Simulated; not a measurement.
# IrSn2, r2SCAN: a self-consistent calculation at fixed positions

Program: an electronic-structure code (development build), plane waves with its own PAW datasets. The cell matches entry 9009019 of the Crystallography Open Database, at 1.001 times its volume per atom.

## Input

Lengths are in Å, energies in eV and positions fractional. Keys for the starting density, mixing and convergence are left out.

```yaml
crystal:
  lattice:
    - [0.0, 3.17041908, 3.17041908]
    - [3.17041908, 0.0, 3.17041908]
    - [3.17041908, 3.17041908, 0.0]
  atoms:
    - { symbol: Ir, position: [0.0, 0.0, 0.0] }
    - { symbol: Sn, position: [0.25, 0.25, 0.25] }
    - { symbol: Sn, position: [0.75, 0.75, 0.75] }
kpoints:
  mp_grid: { grid: [5, 5, 5], shift: [0.0, 0.0, 0.0] }
magnetization:
  spin_polarized: false
scf:
  occupations: { method: fermi_dirac }
  lower_state_search: "off"
hamiltonian:
  pseudopotentials: { kind: paw }
  xc: r2scan
basis:
  ecutwfc: 500
```

## Result

- Free energy: -24026.8919 eV per cell, -8008.9640 eV per atom (its zero depends on the PAW datasets)
- Energy extrapolated to zero smearing: -24026.8758 eV per cell
- Valence electrons: 45
- k-points at the start of the run: 10
- Spin: not polarised

Electrons near each atom are the smooth valence density's integral over a sphere (radii in Å: Ir 1.40, Sn 1.40). The spheres may overlap, only waves up to 11 Å⁻¹ are summed, and the values aren't ionic charges.

| Atom | Electrons |
|---|---|
| Ir 1 | 16.20 |
| Sn 2 | 12.34 |
| Sn 3 | 12.34 |

Long-wave Fourier components of the smooth valence density, as its integral over the cell times exp(-iG·r), in electrons:

| h k l | d, Å | Re | Im |
|---|---|---|---|
| 1 1 1 | 3.661 | 11.9 | 0.00 |
| 0 0 1 | 3.661 | 11.9 | 0.00 |
| 0 1 0 | 3.661 | 11.9 | 0.00 |
| 1 0 0 | 3.661 | 11.9 | 0.00 |
| 0 1 1 | 3.170 | -6.48 | 0.00 |
| 1 0 1 | 3.170 | -6.48 | 0.00 |
| 1 1 0 | 3.170 | -6.48 | 0.00 |
| 1 1 2 | 2.242 | 18.9 | 0.00 |
| 1 -1 0 | 2.242 | 18.9 | 0.00 |
| 0 1 -1 | 2.242 | 18.9 | 0.00 |
| 1 0 -1 | 2.242 | 18.9 | 0.00 |
| 1 2 1 | 2.242 | 18.9 | 0.00 |
| 2 1 1 | 2.242 | 18.9 | 0.00 |
| 0 1 2 | 1.912 | 5.12 | 0.00 |

This state isn't known to be the ground state.
